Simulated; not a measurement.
# InPTe3, r2SCAN with spin-orbit coupling: a self-consistent calculation at fixed positions

Program: an electronic-structure code (development build), plane waves with its own PAW datasets. The cell is a known structure type with other elements put in, at an estimated volume. It was generated, and needn't be a real material.

## Input

Lengths are in Å, energies in eV and positions fractional. Keys for the starting density, mixing and convergence are left out.

```yaml
crystal:
  lattice:
    - [3.547756, 6.144892, 0.0]
    - [-3.547756, 6.144892, 0.0]
    - [0.0, 0.0, 7.154968]
  atoms:
    - { symbol: In, position: [0.3333, 0.3334, 0.4999] }
    - { symbol: P, position: [0.0, 0.0, 0.3382] }
    - { symbol: Te, position: [0.0, 0.6601, 0.23403] }
    - { symbol: Te, position: [0.3399, 0.0, 0.23403] }
    - { symbol: Te, position: [0.6601, 0.3399, 0.23403] }
kpoints:
  mp_grid: { grid: [3, 3, 3], shift: [0.0, 0.0, 0.0] }
magnetization:
  noncollinear: true
  spin_orbit: true
scf:
  occupations: { method: fermi_dirac }
hamiltonian:
  pseudopotentials: { kind: paw_fr }
  xc: r2scan
basis:
  ecutwfc: 500
```

## Result

- Free energy: -27309.9778 eV per cell, -5461.9956 eV per atom (its zero depends on the PAW datasets)
- Energy extrapolated to zero smearing: -27309.8894 eV per cell
- Valence electrons: 66
- k-points at the start of the run: 14
- Spin: spinor wavefunctions, with every site's spin moment under 0.01 μB

Electrons near each atom are the smooth valence density's integral over a sphere (radii in Å: In 1.40, P 1.39, Te 1.40). The spheres may overlap, only waves up to 11 Å⁻¹ are summed, and the values aren't ionic charges.

| Atom | Electrons |
|---|---|
| In 1 | 11.29 |
| P 2 | 4.35 |
| Te 3 | 14.02 |
| Te 4 | 14.02 |
| Te 5 | 14.02 |

Long-wave Fourier components of the smooth valence density, as its integral over the cell times exp(-iG·r), in electrons:

| h k l | d, Å | Re | Im |
|---|---|---|---|
| 0 0 1 | 7.155 | -9.38 | -46.2 |
| 0 1 0 | 6.145 | -2.67 | -9.55 |
| 1 0 0 | 6.145 | -2.66 | -9.55 |
| 1 1 0 | 6.145 | -2.66 | 9.55 |
| 0 1 1 | 4.662 | 3.24 | 6.81 |
| 0 1 -1 | 4.662 | 3.26 | 10.4 |
| 1 0 1 | 4.662 | 3.24 | 6.81 |
| 1 0 -1 | 4.662 | 3.25 | 10.4 |
| 1 1 1 | 4.662 | 3.25 | -10.4 |
| 1 1 -1 | 4.662 | 3.24 | -6.81 |
| 0 0 2 | 3.578 | -23.8 | -4.22 |
| 1 -1 0 | 3.548 | -5.01 | -27.8 |
| 2 1 0 | 3.548 | -5.01 | 27.8 |
| 1 2 0 | 3.548 | -5.01 | -27.8 |

This state isn't known to be the ground state.
